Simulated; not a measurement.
# Ba2CuWO6, PBEsol +U: a self-consistent calculation at fixed positions

Program: an electronic-structure code (development build), plane waves with its own PAW datasets. The cell is strained, with displaced atoms. It was generated, and needn't be a real material.

## Input

Lengths are in Å, energies in eV and positions fractional. Keys for the starting density, mixing and convergence are left out.

```yaml
crystal:
  lattice:
    - [0.001453, 5.664268, 0.069772]
    - [5.73297, 0.001453, -0.09759]
    - [2.942947, 2.778713, -4.484688]
  atoms:
    - { symbol: Ba, position: [0.736545, 0.24352, 0.506815] }
    - { symbol: Ba, position: [0.243441, 0.759691, 0.482284] }
    - { symbol: Cu, position: [0.985863, 0.011985, 0.984305], spin: 1.0 }
    - { symbol: W, position: [0.507688, 0.52434, 0.990521], spin: 1.0 }
    - { symbol: O, position: [0.260118, 0.280412, 0.984908] }
    - { symbol: O, position: [0.277542, 0.762704, 0.990711] }
    - { symbol: O, position: [0.758671, 0.739068, 0.004622] }
    - { symbol: O, position: [0.720508, 0.23555, 0.978946] }
    - { symbol: O, position: [0.283206, 0.288972, 0.445806] }
    - { symbol: O, position: [0.718159, 0.720734, 0.558661] }
kpoints:
  mp_grid: { grid: [4, 4, 4], shift: [0.0, 0.0, 0.5] }
magnetization:
  spin_polarized: true
scf:
  occupations: { method: gaussian, width: 0.0368 }
  lower_state_search: "off"
hamiltonian:
  pseudopotentials: { kind: paw }
  xc: pbesol
  hubbard:
    projectors: all-electron-ortho-atomic
    sites:
      - { species: Cu, l: d, u_eff: 4.72 }
      - { species: W, l: d, u_eff: 2.1 }
      - { species: O, l: p, u_eff: 3.14 }
basis:
  ecutwfc: 420
```

## Result

- Free energy: -31932.2516 eV per cell, -3193.2252 eV per atom (its zero depends on the PAW datasets)
- Energy extrapolated to zero smearing: -31932.2516 eV per cell
- Valence electrons: 89
- k-points at the start of the run: 32
- Spin: collinear
- Total spin moment of the cell: about -1.0 μB

Electrons near each atom are the smooth valence density's integral over a sphere (radii in Å: Ba 1.40, Cu 1.40, W 1.40, O 0.95). The spheres may overlap, only waves up to 11 Å⁻¹ are summed, and the values aren't ionic charges. The spin moments are the program's own, from other spheres that don't overlap.

| Atom | Electrons | Spin moment, μB |
|---|---|---|
| Ba 1 | 7.36 | 0.00 |
| Ba 2 | 7.35 | 0.00 |
| Cu 3 | 18.47 | -0.69 |
| W 4 | 12.98 | 0.00 |
| O 5 | 5.66 | -0.08 |
| O 6 | 5.72 | -0.04 |
| O 7 | 5.73 | -0.06 |
| O 8 | 5.68 | -0.10 |
| O 9 | 5.66 | 0.00 |
| O 10 | 5.70 | 0.00 |

Long-wave Fourier components of the smooth valence density, as its integral over the cell times exp(-iG·r), in electrons:

| h k l | d, Å | Re | Im |
|---|---|---|---|
| 0 1 1 | 4.900 | 5.92 | 1.51 |
| 1 0 0 | 4.837 | 1.93 | 1.93 |
| 0 1 0 | 4.751 | 4.43 | 0.32 |
| 1 0 1 | 4.731 | 2.23 | 2.71 |
| 0 0 1 | 4.468 | 25.8 | 3.32 |
| 1 1 1 | 4.030 | 24.4 | 1.05 |
| 1 -1 0 | 4.026 | 24.8 | 3.12 |
| 1 -1 -1 | 3.054 | 20.0 | 1.82 |
| 1 1 2 | 3.002 | 18.4 | 6.04 |
| 1 1 0 | 2.983 | 19.5 | 0.63 |
| 1 -1 1 | 2.931 | 18.5 | 4.90 |
| 0 2 1 | 2.865 | 18.5 | -3.12 |
| 2 0 1 | 2.832 | 18.2 | 4.26 |
| 0 1 2 | 2.680 | 12.0 | 1.84 |

This state isn't known to be the ground state.
